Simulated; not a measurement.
# Pd4Sb4Se4, a composed functional: a self-consistent calculation at fixed positions

Program: an electronic-structure code (development build), plane waves with its own PAW datasets. The cell is a slab in vacuum. It was generated, and needn't be a real material.

## Input

Lengths are in Å, energies in eV and positions fractional. Keys for the starting density, mixing and convergence are left out.

```yaml
crystal:
  lattice:
    - [6.230364, 0.0, 0.0]
    - [0.05904, 6.334131, 0.0]
    - [0.0, 0.0, 21.85724803]
  atoms:
    - { symbol: Pd, position: [0.23603, 0.747388, 0.42567067] }
    - { symbol: Pd, position: [0.257061, 0.265016, 0.57689651] }
    - { symbol: Pd, position: [0.716948, 0.808182, 0.56936129] }
    - { symbol: Pd, position: [0.733109, 0.240096, 0.42466269] }
    - { symbol: Sb, position: [0.174715, 0.123063, 0.38888702] }
    - { symbol: Sb, position: [0.395502, 0.911166, 0.53136667] }
    - { symbol: Sb, position: [0.636748, 0.37836, 0.59399303] }
    - { symbol: Sb, position: [0.870734, 0.638622, 0.45049136] }
    - { symbol: Se, position: [0.682992, 0.888897, 0.39564302] }
    - { symbol: Se, position: [0.842163, 0.146579, 0.53220131] }
    - { symbol: Se, position: [0.123472, 0.659208, 0.61111298] }
    - { symbol: Se, position: [0.402662, 0.425868, 0.45440458] }
kpoints:
  mp_grid: { grid: [3, 3, 1], shift: [0.0, 0.0, 0.0] }
magnetization:
  spin_polarized: false
scf:
  occupations: { method: fermi_dirac, width: 0.1266 }
  lower_state_search: "off"
hamiltonian:
  pseudopotentials: { kind: paw }
  xc:
    exchange: { pbe: { weight: 1.0, kappa: 1.223, mu: 0.133 } }
    correlation: pbe
efield:
  axis: 3
  dipole_correction: true
  amplitude: 0.126
basis:
  ecutwfc: 420
```

## Result

- Free energy: -74966.5187 eV per cell, -6247.2099 eV per atom (its zero depends on the PAW datasets)
- Energy extrapolated to zero smearing: -74966.3530 eV per cell
- Valence electrons: 196
- k-points at the start of the run: 5
- Spin: not polarised

Electrons near each atom are the smooth valence density's integral over a sphere (radii in Å: Pd 1.40, Sb 1.40, Se 1.40). The spheres may overlap, only waves up to 11 Å⁻¹ are summed, and the values aren't ionic charges.

| Atom | Electrons |
|---|---|
| Pd 1 | 17.53 |
| Pd 2 | 17.24 |
| Pd 3 | 17.50 |
| Pd 4 | 17.45 |
| Sb 5 | 12.96 |
| Sb 6 | 13.26 |
| Sb 7 | 13.16 |
| Sb 8 | 13.28 |
| Se 9 | 15.25 |
| Se 10 | 15.23 |
| Se 11 | 14.78 |
| Se 12 | 15.09 |

Long-wave Fourier components of the smooth valence density, as its integral over the cell times exp(-iG·r), in electrons:

| h k l | d, Å | Re | Im |
|---|---|---|---|
| 0 0 1 | 21.857 | -171 | -4.05 |
| 0 0 2 | 10.929 | 108 | 6.19 |
| 0 0 3 | 7.286 | -30.1 | -5.63 |
| 0 1 0 | 6.334 | 6.61 | 1.34 |
| 1 0 0 | 6.230 | -7.68 | 6.12 |
| 0 1 1 | 6.084 | -5.44 | -11.9 |
| 0 1 -1 | 6.084 | -5.76 | 10.8 |
| 1 0 1 | 5.992 | 10.6 | -6.45 |
| 1 0 -1 | 5.992 | 5.86 | -7.30 |
| 0 1 2 | 5.480 | 1.26 | 12.1 |
| 0 1 -2 | 5.480 | 5.21 | -15.0 |
| 0 0 4 | 5.464 | -35.3 | 2.94 |
| 1 0 2 | 5.412 | -12.2 | 8.23 |
| 1 0 -2 | 5.412 | -6.10 | 8.36 |

This state isn't known to be the ground state.
